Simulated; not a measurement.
# OsHfTlSe2Co2, r2SCAN +U: a self-consistent calculation at fixed positions

Program: an electronic-structure code (development build), plane waves with its own PAW datasets. The cell is a stack of two films. It was generated, and needn't be a real material.

## Input

Lengths are in Å, energies in eV and positions fractional. Keys for the starting density, mixing and convergence are left out.

```yaml
crystal:
  lattice:
    - [3.542763, -0.037914, 0.001824]
    - [-0.037914, 3.527536, -0.042617]
    - [0.005913, -0.138156, 11.297496]
  atoms:
    - { symbol: Os, position: [0.126387, 0.274091, 0.178807], spin: 2.0 }
    - { symbol: Hf, position: [0.587307, 0.745801, 0.046086] }
    - { symbol: Tl, position: [0.598366, 0.22173, 0.358449] }
    - { symbol: Se, position: [0.158211, 0.796555, 0.56081] }
    - { symbol: Se, position: [0.721773, 0.318325, 0.852325] }
    - { symbol: Co, position: [0.676627, 0.776953, 0.713931], spin: 3.0 }
    - { symbol: Co, position: [0.210235, 0.289236, 0.717385], spin: 3.0 }
kpoints:
  mp_grid: { grid: [5, 5, 2], shift: [0.0, 0.0, 0.5] }
magnetization:
  spin_polarized: true
scf:
  occupations: { method: fermi_dirac }
hamiltonian:
  pseudopotentials: { kind: paw }
  xc: r2scan
  hubbard:
    projectors: all-electron-ortho-atomic
    sites:
      - { species: Co, l: d, u_eff: 6.8 }
      - { species: Os, l: d, u_eff: 0.57 }
basis:
  ecutwfc: 500
```

## Result

- Free energy: -59803.3110 eV per cell, -8543.3301 eV per atom (its zero depends on the PAW datasets)
- Energy extrapolated to zero smearing: -59803.2649 eV per cell
- Valence electrons: 121
- k-points at the start of the run: 25
- Spin: collinear
- Total spin moment of the cell: about 3.4 μB

Electrons near each atom are the smooth valence density's integral over a sphere (radii in Å: Os 1.40, Hf 1.40, Tl 1.40, Se 1.40, Co 1.39). The spheres may overlap, only waves up to 11 Å⁻¹ are summed, and the values aren't ionic charges. The spin moments are the program's own, from other spheres that don't overlap.

| Atom | Electrons | Spin moment, μB |
|---|---|---|
| Os 1 | 14.73 | -0.17 |
| Hf 2 | 23.80 | 0.03 |
| Tl 3 | 11.32 | -0.01 |
| Se 4 | 15.14 | -0.14 |
| Se 5 | 15.52 | -0.03 |
| Co 6 | 16.91 | 1.80 |
| Co 7 | 16.92 | 1.80 |

Long-wave Fourier components of the smooth valence density, as its integral over the cell times exp(-iG·r), in electrons:

| h k l | d, Å | Re | Im |
|---|---|---|---|
| 0 0 1 | 11.295 | 10.7 | 20.0 |
| 0 0 2 | 5.647 | -13.5 | -21.9 |
| 0 0 3 | 3.765 | 9.36 | -23.1 |
| 1 0 0 | 3.542 | -13.7 | 7.77 |
| 0 1 0 | 3.526 | -3.29 | 1.35 |
| 0 1 -1 | 3.389 | -2.46 | 4.24 |
| 1 0 1 | 3.381 | -19.5 | 20.4 |
| 1 0 -1 | 3.379 | -9.74 | 18.1 |
| 0 1 1 | 3.343 | -13.3 | -2.16 |
| 0 1 -2 | 3.024 | -21.9 | 35.7 |
| 1 0 2 | 3.002 | -28.8 | -4.81 |
| 1 0 -2 | 3.000 | 12.5 | 9.37 |
| 0 1 2 | 2.959 | 30.9 | 27.7 |
| 0 0 4 | 2.824 | 6.24 | -7.31 |

This state isn't known to be the ground state.
